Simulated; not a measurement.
# O8Ta2Ge2, BLYP: a self-consistent calculation at fixed positions

Program: an electronic-structure code (development build), plane waves with its own PAW datasets. The cell is a known structure type with other elements put in, then strained and with its atoms displaced. It was generated, and needn't be a real material.

## Input

Lengths are in Å, energies in eV and positions fractional. Keys for the starting density, mixing and convergence are left out.

```yaml
crystal:
  lattice:
    - [-3.4307, 3.369339, 3.027962]
    - [3.328959, -3.336112, 2.875107]
    - [3.347794, 3.253205, -2.990331]
  atoms:
    - { symbol: O, position: [0.444139, 0.279394, 0.155096] }
    - { symbol: O, position: [0.056201, 0.406545, 0.309546] }
    - { symbol: O, position: [0.139787, 0.30769, 0.828648] }
    - { symbol: O, position: [0.066475, 0.723682, 0.667223] }
    - { symbol: O, position: [0.262575, 0.940898, 0.33956] }
    - { symbol: O, position: [0.67453, 0.504666, 0.812024] }
    - { symbol: O, position: [0.600158, 0.942632, 0.648532] }
    - { symbol: O, position: [0.69959, 0.845162, 0.195383] }
    - { symbol: Ta, position: [0.982297, 0.983097, 0.991542] }
    - { symbol: Ta, position: [0.73488, 0.241926, 0.511986] }
    - { symbol: Ge, position: [0.519712, 0.520136, 0.018851] }
    - { symbol: Ge, position: [0.238963, 0.749292, 0.486852] }
kpoints:
  mp_grid: { grid: [4, 4, 4], shift: [0.0, 0.0, 0.0] }
magnetization:
  spin_polarized: false
scf:
  occupations: { method: fermi_dirac }
  lower_state_search: "off"
hamiltonian:
  pseudopotentials: { kind: paw }
  xc: blyp
basis:
  ecutwfc: 420
```

## Result

- Free energy: -33071.3842 eV per cell, -2755.9487 eV per atom (its zero depends on the PAW datasets)
- Energy extrapolated to zero smearing: -33071.3004 eV per cell
- Valence electrons: 102
- k-points at the start of the run: 36
- Spin: not polarised

Electrons near each atom are the smooth valence density's integral over a sphere (radii in Å: O 0.95, Ta 1.40, Ge 1.40). The spheres may overlap, only waves up to 11 Å⁻¹ are summed, and the values aren't ionic charges.

| Atom | Electrons |
|---|---|
| O 1 | 5.92 |
| O 2 | 6.06 |
| O 3 | 5.88 |
| O 4 | 5.97 |
| O 5 | 6.14 |
| O 6 | 5.96 |
| O 7 | 6.04 |
| O 8 | 6.21 |
| Ta 9 | 11.19 |
| Ta 10 | 11.34 |
| Ge 11 | 17.59 |
| Ge 12 | 18.63 |

Long-wave Fourier components of the smooth valence density, as its integral over the cell times exp(-iG·r), in electrons:

| h k l | d, Å | Re | Im |
|---|---|---|---|
| 1 -1 0 | 4.759 | -0.14 | -1.96 |
| 0 0 1 | 4.643 | -1.35 | -1.51 |
| 1 0 -1 | 4.497 | -0.29 | 3.24 |
| 1 0 0 | 4.428 | -2.73 | -2.29 |
| 0 1 -1 | 4.382 | -7.11 | -3.76 |
| 0 1 0 | 4.347 | -2.38 | 5.03 |
| 1 -1 -1 | 3.336 | 42.9 | 1.95 |
| 1 -1 1 | 3.310 | 43.9 | -0.19 |
| 1 1 -1 | 2.950 | -0.71 | -4.26 |
| 2 -1 -1 | 2.720 | -10.8 | -11.6 |
| 2 -1 0 | 2.698 | -13.0 | 13.1 |
| 1 0 -2 | 2.666 | -13.8 | -12.6 |
| 1 -2 1 | 2.644 | -11.4 | -14.4 |
| 1 -2 0 | 2.643 | -9.64 | 8.14 |

This state isn't known to be the ground state.
